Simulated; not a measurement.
# Ag4S6Ge2, PBE: a self-consistent calculation at fixed positions

Program: an electronic-structure code (development build), plane waves with its own PAW datasets. The cell is disordered. It was generated, and needn't be a real material.

## Input

Lengths are in Å, energies in eV and positions fractional. Keys for the starting density, mixing and convergence are left out.

```yaml
crystal:
  lattice:
    - [5.820696, 0.224025, 1.775712]
    - [-0.846633, 6.927558, 0.271496]
    - [-4.669934, -0.098687, 5.650022]
  atoms:
    - { symbol: Ag, position: [0.3578, 0.696033, 0.353703] }
    - { symbol: Ag, position: [0.324555, 0.905331, 0.875598] }
    - { symbol: Ag, position: [0.764902, 0.989677, 0.727268] }
    - { symbol: Ag, position: [0.738952, 0.995006, 0.283394] }
    - { symbol: S, position: [0.971562, 0.659097, 0.971232] }
    - { symbol: S, position: [0.982171, 0.65618, 0.508621] }
    - { symbol: S, position: [0.911017, 0.308708, 0.091453] }
    - { symbol: S, position: [0.381996, 0.310635, 0.196042] }
    - { symbol: S, position: [0.806023, 0.40208, 0.706046] }
    - { symbol: S, position: [0.668177, 0.599161, 0.152182] }
    - { symbol: Ge, position: [0.262219, 0.090661, 0.471582] }
    - { symbol: Ge, position: [0.313601, 0.466244, 0.821719] }
kpoints:
  mp_grid: { grid: [3, 3, 3], shift: [0.5, 0.5, 0.0] }
magnetization:
  spin_polarized: false
scf:
  occupations: { method: fermi_dirac }
  lower_state_search: "off"
hamiltonian:
  pseudopotentials: { kind: paw }
  xc: pbe
basis:
  ecutwfc: 420
```

## Result

- Free energy: -44357.5314 eV per cell, -3696.4609 eV per atom (its zero depends on the PAW datasets)
- Energy extrapolated to zero smearing: -44357.4088 eV per cell
- Valence electrons: 140
- k-points at the start of the run: 14
- Spin: not polarised

Electrons near each atom are the smooth valence density's integral over a sphere (radii in Å: Ag 1.40, S 1.32, Ge 1.40). The spheres may overlap, only waves up to 11 Å⁻¹ are summed, and the values aren't ionic charges.

| Atom | Electrons |
|---|---|
| Ag 1 | 17.80 |
| Ag 2 | 17.81 |
| Ag 3 | 17.80 |
| Ag 4 | 17.82 |
| S 5 | 5.04 |
| S 6 | 5.03 |
| S 7 | 4.99 |
| S 8 | 5.03 |
| S 9 | 4.97 |
| S 10 | 5.02 |
| Ge 11 | 12.39 |
| Ge 12 | 12.41 |

Long-wave Fourier components of the smooth valence density, as the integral over the cell of the density times exp(-iG·r), in electrons:

| h k l | d, Å | Re | Im |
|---|---|---|---|
| 0 1 0 | 6.949 | 24.0 | 17.4 |
| 0 0 1 | 6.748 | -3.87 | 2.18 |
| 1 0 0 | 5.618 | -14.1 | -8.86 |
| 1 0 -1 | 5.459 | -5.01 | -6.10 |
| 0 1 1 | 5.030 | -6.73 | 2.48 |
| 0 1 -1 | 4.673 | -14.2 | -3.36 |
| 1 -1 -1 | 4.502 | -12.5 | -0.35 |
| 1 -1 0 | 4.445 | -10.7 | 25.1 |
| 1 1 0 | 4.296 | 5.30 | 10.4 |
| 1 1 -1 | 4.111 | 3.96 | 0.80 |
| 1 0 1 | 3.683 | 4.88 | 5.98 |
| 1 0 -2 | 3.550 | -24.2 | -9.02 |
| 0 2 0 | 3.475 | 30.4 | 0.22 |
| 0 0 2 | 3.374 | -24.7 | 31.5 |

This state isn't known to be the ground state.
